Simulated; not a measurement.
# Sb2PtCl6, a composed functional: a self-consistent calculation at fixed positions

Program: an electronic-structure code (development build), plane waves with its own PAW datasets. The cell is a known structure type with other elements put in, at an estimated volume. It was generated, and needn't be a real material.

## Input

Lengths are in Å, energies in eV and positions fractional. Keys for the starting density, mixing and convergence are left out.

```yaml
crystal:
  lattice:
    - [0.0, 4.846787, 4.846787]
    - [4.846787, 0.0, 4.846787]
    - [4.846787, 4.846787, 0.0]
  atoms:
    - { symbol: Sb, position: [0.25, 0.25, 0.25] }
    - { symbol: Sb, position: [0.75, 0.75, 0.75] }
    - { symbol: Pt, position: [0.0, 0.0, 0.0] }
    - { symbol: Cl, position: [0.76, 0.24, 0.24] }
    - { symbol: Cl, position: [0.24, 0.76, 0.24] }
    - { symbol: Cl, position: [0.24, 0.76, 0.76] }
    - { symbol: Cl, position: [0.76, 0.24, 0.76] }
    - { symbol: Cl, position: [0.24, 0.24, 0.76] }
    - { symbol: Cl, position: [0.76, 0.76, 0.24] }
kpoints:
  mp_grid: { grid: [2, 2, 2], shift: [0, 0, 0] }
magnetization:
  spin_polarized: false
scf:
  occupations: { method: gaussian, width: 0.032 }
hamiltonian:
  pseudopotentials: { kind: paw }
  xc:
    exchange: pbe
    correlation: pbe
    exx: { coeff: 0.408, omega: 0.15 }
basis:
  ecutwfc: 420
```

## Result

The hybrid ran on the mesh above. Its free energy and density were then corrected to a 3×3×3 mesh, by adding the change that a PBE run showed between the two meshes.

- Free energy: -31991.0667 eV per cell, -3554.5630 eV per atom (its zero depends on the PAW datasets)
- Valence electrons: 90
- k-points at the start of the run: 3
- Spin: not polarised

Electrons near each atom are the smooth valence density's integral over a sphere (radii in Å: Sb 1.40, Pt 1.40, Cl 1.28). The spheres may overlap, only waves up to 11 Å⁻¹ are summed, and the values aren't ionic charges.

| Atom | Electrons |
|---|---|
| Sb 1 | 12.56 |
| Sb 2 | 12.56 |
| Pt 3 | 17.20 |
| Cl 4 | 6.21 |
| Cl 5 | 6.21 |
| Cl 6 | 6.21 |
| Cl 7 | 6.21 |
| Cl 8 | 6.21 |
| Cl 9 | 6.21 |

Long-wave Fourier components of the smooth valence density, as its integral over the cell times exp(-iG·r), in electrons:

| h k l | d, Å | Re | Im |
|---|---|---|---|
| 0 0 1 | 5.597 | 17.4 | 0.00 |
| 0 1 0 | 5.597 | 17.4 | 0.00 |
| 1 0 0 | 5.597 | 17.4 | 0.00 |
| 1 1 1 | 5.597 | 17.4 | 0.00 |
| 0 1 1 | 4.847 | 1.93 | 0.00 |
| 1 0 1 | 4.847 | 1.93 | 0.00 |
| 1 1 0 | 4.847 | 1.93 | 0.00 |
| 1 2 1 | 3.427 | 22.9 | 0.00 |
| 2 1 1 | 3.427 | 22.9 | 0.00 |
| 0 1 -1 | 3.427 | 22.9 | 0.00 |
| 1 0 -1 | 3.427 | 22.9 | 0.00 |
| 1 1 2 | 3.427 | 22.9 | 0.00 |
| 1 -1 0 | 3.427 | 22.9 | 0.00 |
| 0 1 2 | 2.923 | 10.0 | 0.00 |

This state isn't known to be the ground state.
